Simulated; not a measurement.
# Sr2NiO4Cd2Se2, PBE: a self-consistent calculation at fixed positions

Program: an electronic-structure code (development build), plane waves with its own PAW datasets. The cell is a stack of two films. It was generated, and needn't be a real material.

## Input

Lengths are in Å, energies in eV and positions fractional. Keys for the starting density, mixing and convergence are left out.

```yaml
crystal:
  lattice:
    - [4.164079, 0.07324, 0.064266]
    - [2.212992, 7.605024, -0.089134]
    - [0.121459, -0.128182, 8.052166]
  atoms:
    - { symbol: Sr, position: [0.676835, 0.327816, 0.154364] }
    - { symbol: Sr, position: [0.393725, 0.866408, 0.040103] }
    - { symbol: Ni, position: [0.00206, 0.673901, 0.303574] }
    - { symbol: O, position: [0.499242, 0.685593, 0.308388] }
    - { symbol: O, position: [0.045934, 0.587763, 0.0906] }
    - { symbol: O, position: [0.83771, 0.968751, 0.242308] }
    - { symbol: O, position: [0.145096, 0.382375, 0.366299] }
    - { symbol: Cd, position: [0.239667, 0.68382, 0.756269] }
    - { symbol: Cd, position: [0.944886, 0.216544, 0.846174] }
    - { symbol: Se, position: [0.080139, 0.969349, 0.57531] }
    - { symbol: Se, position: [0.811717, 0.50412, 0.658022] }
kpoints:
  mp_grid: { grid: [5, 3, 3], shift: [0.5, 0.0, 0.5] }
magnetization:
  spin_polarized: true
scf:
  occupations: { method: fermi_dirac }
hamiltonian:
  pseudopotentials: { kind: paw }
  xc: pbe
basis:
  ecutwfc: 420
```

## Result

- Free energy: -42640.6657 eV per cell, -3876.4242 eV per atom (its zero depends on the PAW datasets)
- Energy extrapolated to zero smearing: -42640.5354 eV per cell
- Valence electrons: 134
- k-points at the start of the run: 23
- Spin: collinear
- Total spin moment of the cell: about 0.7 μB

Electrons near each atom are the smooth valence density's integral over a sphere (radii in Å: Sr 1.40, Ni 1.38, O 0.95, Cd 1.40, Se 1.40). The spheres may overlap, only waves up to 11 Å⁻¹ are summed, and the values aren't ionic charges. The spin moments are the program's own, from other spheres that don't overlap.

| Atom | Electrons | Spin moment, μB |
|---|---|---|
| Sr 1 | 8.01 | 0.00 |
| Sr 2 | 8.02 | 0.00 |
| Ni 3 | 17.53 | 0.46 |
| O 4 | 5.46 | 0.20 |
| O 5 | 5.50 | -0.01 |
| O 6 | 5.40 | 0.09 |
| O 7 | 5.35 | -0.32 |
| Cd 8 | 18.82 | 0.00 |
| Cd 9 | 18.74 | 0.01 |
| Se 10 | 14.69 | 0.15 |
| Se 11 | 14.90 | -0.03 |

Long-wave Fourier components of the smooth valence density, as its integral over the cell times exp(-iG·r), in electrons:

| h k l | d, Å | Re | Im |
|---|---|---|---|
| 0 0 1 | 8.046 | -3.60 | 9.24 |
| 0 1 0 | 7.562 | -15.8 | 21.6 |
| 0 1 -1 | 5.603 | -8.52 | -12.9 |
| 0 1 1 | 5.422 | 12.9 | -10.1 |
| 1 1 0 | 4.049 | 23.7 | -9.74 |
| 0 0 2 | 4.023 | -35.0 | -1.94 |
| 1 0 0 | 3.976 | 44.6 | -4.30 |
| 0 2 0 | 3.781 | -8.75 | -16.1 |
| 1 1 1 | 3.649 | 30.7 | 21.4 |
| 1 0 1 | 3.620 | -2.41 | 10.6 |
| 0 1 -2 | 3.601 | 14.2 | -13.6 |
| 1 1 -1 | 3.586 | -25.8 | -27.4 |
| 1 0 -1 | 3.511 | -17.3 | -5.20 |
| 0 1 2 | 3.504 | 27.9 | -16.0 |

This state isn't known to be the ground state.
